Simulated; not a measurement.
# NaCa15O16, PBE +U: a self-consistent calculation at fixed positions

Program: an electronic-structure code (development build), plane waves with its own PAW datasets. The cell is a crystal's, with a point defect. It was generated, and needn't be a real material.

## Input

Lengths are in Å, energies in eV and positions fractional. Keys for the starting density, mixing and convergence are left out.

```yaml
crystal:
  lattice:
    - [-4.86601258, 4.86601258, 4.86601258]
    - [4.86601258, -4.86601258, 4.86601258]
    - [4.86601258, 4.86601258, -4.86601258]
  atoms:
    - { symbol: Na, position: [0.0, 0.0, 0.0] }
    - { symbol: Ca, position: [0.0, 0.25, 0.75] }
    - { symbol: Ca, position: [0.0, 0.5, 0.5] }
    - { symbol: Ca, position: [0.0, 0.75, 0.25] }
    - { symbol: Ca, position: [0.25, 0.0, 0.75] }
    - { symbol: Ca, position: [0.25, 0.25, 0.5] }
    - { symbol: Ca, position: [0.25, 0.5, 0.25] }
    - { symbol: Ca, position: [0.25, 0.75, 0.0] }
    - { symbol: Ca, position: [0.5, 0.0, 0.5] }
    - { symbol: Ca, position: [0.5, 0.25, 0.25] }
    - { symbol: Ca, position: [0.5, 0.5, 0.0] }
    - { symbol: Ca, position: [0.5, 0.75, 0.75] }
    - { symbol: Ca, position: [0.75, 0.0, 0.25] }
    - { symbol: Ca, position: [0.75, 0.25, 0.0] }
    - { symbol: Ca, position: [0.75, 0.5, 0.75] }
    - { symbol: Ca, position: [0.75, 0.75, 0.5] }
    - { symbol: O, position: [0.5, 0.5, 0.5] }
    - { symbol: O, position: [0.5, 0.75, 0.25] }
    - { symbol: O, position: [0.5, 0.0, 0.0] }
    - { symbol: O, position: [0.5, 0.25, 0.75] }
    - { symbol: O, position: [0.75, 0.5, 0.25] }
    - { symbol: O, position: [0.748489937, 0.748489937, 0.0] }
    - { symbol: O, position: [0.748489937, 0.0, 0.748489937] }
    - { symbol: O, position: [0.75, 0.25, 0.5] }
    - { symbol: O, position: [0.0, 0.5, 0.0] }
    - { symbol: O, position: [0.0, 0.748489937, 0.748489937] }
    - { symbol: O, position: [0.0, 0.0, 0.5] }
    - { symbol: O, position: [0.0, 0.251510063, 0.251510063] }
    - { symbol: O, position: [0.25, 0.5, 0.75] }
    - { symbol: O, position: [0.25, 0.75, 0.5] }
    - { symbol: O, position: [0.251510063, 0.0, 0.251510063], spin: 1.0 }
    - { symbol: O, position: [0.251510063, 0.251510063, 0.0] }
kpoints:
  mp_grid: { grid: [3, 3, 3], shift: [0.5, 0.5, 0.5] }
magnetization:
  spin_polarized: true
scf:
  occupations: { method: fermi_dirac }
hamiltonian:
  pseudopotentials: { kind: paw }
  xc: pbe
  hubbard:
    projectors: all-electron-ortho-atomic
    sites: [{ species: O, l: p, u_eff: 6.64 }]
basis:
  ecutwfc: 420
```

## Result

- Free energy: -37843.7615 eV per cell, -1182.6175 eV per atom (its zero depends on the PAW datasets)
- Energy extrapolated to zero smearing: -37843.7614 eV per cell
- Valence electrons: 255
- k-points at the start of the run: 6
- Spin: collinear

Electrons near each atom are the smooth valence density's integral over a sphere (radii in Å: Na 1.40, Ca 1.40, O 0.95). The spheres may overlap, only waves up to 11 Å⁻¹ are summed, and the values aren't ionic charges. The spin moments are the program's own, from other spheres that don't overlap.

| Atom | Electrons | Spin moment, μB |
|---|---|---|
| Na 1 | 8.40 | 0.00 |
| Ca 2 | 8.54 | 0.00 |
| Ca 3 | 8.56 | 0.00 |
| Ca 4 | 8.55 | 0.00 |
| Ca 5 | 8.55 | 0.00 |
| Ca 6 | 8.55 | 0.00 |
| Ca 7 | 8.55 | 0.00 |
| Ca 8 | 8.55 | 0.00 |
| Ca 9 | 8.55 | 0.01 |
| Ca 10 | 8.55 | 0.00 |
| Ca 11 | 8.56 | 0.00 |
| Ca 12 | 8.54 | 0.00 |
| Ca 13 | 8.55 | 0.00 |
| Ca 14 | 8.54 | 0.00 |
| Ca 15 | 8.55 | 0.00 |
| Ca 16 | 8.54 | 0.00 |
| O 17 | 5.74 | 0.00 |
| O 18 | 5.74 | 0.00 |
| O 19 | 5.74 | 0.00 |
| O 20 | 5.74 | 0.00 |
| O 21 | 5.74 | 0.00 |
| O 22 | 5.72 | 0.01 |
| O 23 | 5.72 | 0.01 |
| O 24 | 5.74 | 0.00 |
| O 25 | 5.74 | 0.00 |
| O 26 | 5.72 | 0.01 |
| O 27 | 5.74 | 0.00 |
| O 28 | 5.72 | 0.01 |
| O 29 | 5.74 | 0.00 |
| O 30 | 5.74 | 0.00 |
| O 31 | 5.50 | 0.85 |
| O 32 | 5.72 | 0.01 |

Long-wave Fourier components of the smooth valence density, as its integral over the cell times exp(-iG·r), in electrons:

| h k l | d, Å | Re | Im |
|---|---|---|---|
| 1 0 -1 | 6.882 | -0.82 | 0.00 |
| 1 -1 0 | 6.882 | -0.42 | 0.36 |
| 0 0 1 | 6.882 | -0.42 | 0.36 |
| 0 1 0 | 6.882 | -0.82 | 0.00 |
| 0 1 -1 | 6.882 | -0.42 | -0.36 |
| 1 0 0 | 6.882 | -0.42 | 0.36 |
| 1 1 -1 | 4.866 | -0.21 | 0.00 |
| 1 -1 1 | 4.866 | 0.64 | 0.00 |
| 1 -1 -1 | 4.866 | -0.21 | 0.00 |
| 2 -1 0 | 3.973 | 0.59 | 0.01 |
| 2 -1 -1 | 3.973 | 0.27 | 0.41 |
| 0 1 1 | 3.973 | 0.27 | 0.41 |
| 0 1 -2 | 3.973 | 0.59 | -0.01 |
| 0 2 -1 | 3.973 | 0.27 | -0.41 |

This state isn't known to be the ground state.
